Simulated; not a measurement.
# Co2Cl2O2, r2SCAN: a self-consistent calculation at fixed positions

Program: an electronic-structure code (development build), plane waves with its own PAW datasets. The cell is a known structure type with other elements put in, at an estimated volume. It was generated, and needn't be a real material.

## Input

Lengths are in Å, energies in eV and positions fractional. Keys for the starting density, mixing and convergence are left out.

```yaml
crystal:
  lattice:
    - [3.714491, 0.0, 0.0]
    - [0.0, 3.31266, 0.0]
    - [0.0, 0.0, 7.870017]
  atoms:
    - { symbol: Co, position: [0.0, 0.5, 0.122], spin: 3.0 }
    - { symbol: Co, position: [0.5, 0.0, 0.878], spin: -3.0 }
    - { symbol: Cl, position: [0.0, 0.0, 0.32], spin: 0.0 }
    - { symbol: Cl, position: [0.5, 0.5, 0.68], spin: 0.0 }
    - { symbol: O, position: [0.0, 0.0, 0.935], spin: 0.0 }
    - { symbol: O, position: [0.5, 0.5, 0.065], spin: 0.0 }
kpoints:
  mp_grid: { grid: [5, 5, 3], shift: [0.5, 0.0, 0.5] }
magnetization:
  spin_polarized: true
  magnetic_field: -2.78
scf:
  occupations: { method: fermi_dirac }
hamiltonian:
  pseudopotentials: { kind: paw }
  xc: r2scan
basis:
  ecutwfc: 500
```

## Result

- Free energy: -13567.8589 eV per cell, -2261.3098 eV per atom (its zero depends on the PAW datasets)
- Energy extrapolated to zero smearing: -13567.8193 eV per cell
- Valence electrons: 60
- k-points at the start of the run: 18
- Spin: collinear
- Total spin moment of the cell: about 0.0 μB

Electrons near each atom are the smooth valence density's integral over a sphere (radii in Å: Co 1.39, Cl 1.28, O 0.95). The spheres may overlap, only waves up to 11 Å⁻¹ are summed, and the values aren't ionic charges. The spin moments are the program's own, from other spheres that don't overlap.

| Atom | Electrons | Spin moment, μB |
|---|---|---|
| Co 1 | 16.76 | 2.71 |
| Co 2 | 16.76 | -2.71 |
| Cl 3 | 6.26 | 0.21 |
| Cl 4 | 6.26 | -0.21 |
| O 5 | 5.68 | -0.25 |
| O 6 | 5.68 | 0.25 |

Long-wave Fourier components of the smooth valence density, as its integral over the cell times exp(-iG·r), in electrons:

| h k l | d, Å | Re | Im |
|---|---|---|---|
| 0 0 1 | 7.870 | 28.2 | 0.00 |
| 0 0 2 | 3.935 | 1.94 | 0.00 |
| 1 0 1 | 3.359 | 0.00 | -21.5 |
| 1 0 -1 | 3.359 | 0.00 | 21.5 |
| 0 1 1 | 3.053 | 0.00 | 14.3 |
| 0 1 -1 | 3.053 | 0.00 | -14.3 |
| 1 0 2 | 2.701 | 0.00 | -12.9 |
| 1 0 -2 | 2.701 | 0.00 | 12.9 |
| 0 0 3 | 2.623 | -7.20 | 0.00 |
| 0 1 2 | 2.534 | 0.00 | 32.1 |
| 0 1 -2 | 2.534 | 0.00 | -32.1 |
| 1 1 0 | 2.472 | -9.52 | 0.00 |
| 1 -1 0 | 2.472 | -9.52 | 0.00 |
| 1 1 1 | 2.359 | -10.6 | 0.00 |

This state isn't known to be the ground state.
